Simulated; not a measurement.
# Eu2S2I2, PBE +U with spin-orbit coupling: a self-consistent calculation at fixed positions

Program: an electronic-structure code (development build), plane waves with its own PAW datasets. The cell is a known structure type with other elements put in, at an estimated volume. It was generated, and needn't be a real material.

## Input

Lengths are in Å, energies in eV and positions fractional. Keys for the starting density, mixing and convergence are left out.

```yaml
crystal:
  lattice:
    - [4.187888, 0.0, 0.0]
    - [0.0, 4.187888, 0.0]
    - [0.0, 0.0, 9.634346]
  atoms:
    - { symbol: Eu, position: [0.0, 0.5, 0.12] }
    - { symbol: Eu, position: [0.5, 0.0, 0.88] }
    - { symbol: S, position: [0.0, 0.0, 0.0] }
    - { symbol: S, position: [0.5, 0.5, 0.0] }
    - { symbol: I, position: [0.0, 0.5, 0.675] }
    - { symbol: I, position: [0.5, 0.0, 0.325] }
kpoints:
  mp_grid: { grid: [4, 4, 2], shift: [0.5, 0.5, 0.5] }
magnetization:
  noncollinear: true
  spin_orbit: true
scf:
  occupations: { method: fermi_dirac }
hamiltonian:
  pseudopotentials: { kind: paw_fr }
  xc: pbe
  hubbard:
    projectors: all-electron-ortho-atomic
    sites: [{ species: Eu, l: f, u_eff: 1.33 }]
basis:
  ecutwfc: 420
```

## Result

- Free energy: -34381.6569 eV per cell, -5730.2762 eV per atom (its zero depends on the PAW datasets)
- Energy extrapolated to zero smearing: -34381.6363 eV per cell
- Valence electrons: 80
- k-points at the start of the run: 3
- Spin: spinor wavefunctions, with every site's spin moment under 0.01 μB

Electrons near each atom are the smooth valence density's integral over a sphere (radii in Å: Eu 1.40, S 1.32, I 1.40). The spheres may overlap, only waves up to 11 Å⁻¹ are summed, and the values aren't ionic charges.

| Atom | Electrons |
|---|---|
| Eu 1 | 15.22 |
| Eu 2 | 15.22 |
| S 3 | 5.97 |
| S 4 | 5.97 |
| I 5 | 15.07 |
| I 6 | 15.07 |

Eigenvalues of the Hubbard occupation matrices (spin and orbital together):

- Eu 1 4f: 0.03 0.03 0.05 0.05 0.08 0.08 0.09 0.09 0.98 0.98 0.99 0.99 0.99 0.99
- Eu 2 4f: 0.03 0.03 0.05 0.05 0.08 0.08 0.09 0.09 0.98 0.98 0.99 0.99 0.99 0.99

Long-wave Fourier components of the smooth valence density, as its integral over the cell times exp(-iG·r), in electrons:

| h k l | d, Å | Re | Im |
|---|---|---|---|
| 0 0 1 | 9.634 | 19.6 | 0.00 |
| 0 0 2 | 4.817 | -5.34 | 0.00 |
| 0 1 1 | 3.841 | 0.00 | -5.94 |
| 0 1 -1 | 3.841 | 0.00 | 5.94 |
| 1 0 1 | 3.841 | 0.00 | 5.94 |
| 1 0 -1 | 3.841 | 0.00 | -5.94 |
| 0 0 3 | 3.211 | 14.2 | 0.00 |
| 0 1 2 | 3.160 | 0.00 | 37.1 |
| 0 1 -2 | 3.160 | 0.00 | -37.1 |
| 1 0 2 | 3.160 | 0.00 | -37.1 |
| 1 0 -2 | 3.160 | 0.00 | 37.1 |
| 1 1 0 | 2.961 | -33.5 | 0.00 |
| 1 -1 0 | 2.961 | -33.5 | 0.00 |
| 1 1 1 | 2.831 | 0.32 | 0.00 |

A later search on this cell and these settings reached a state 1635 meV per atom lower, so the state above isn't the ground state.
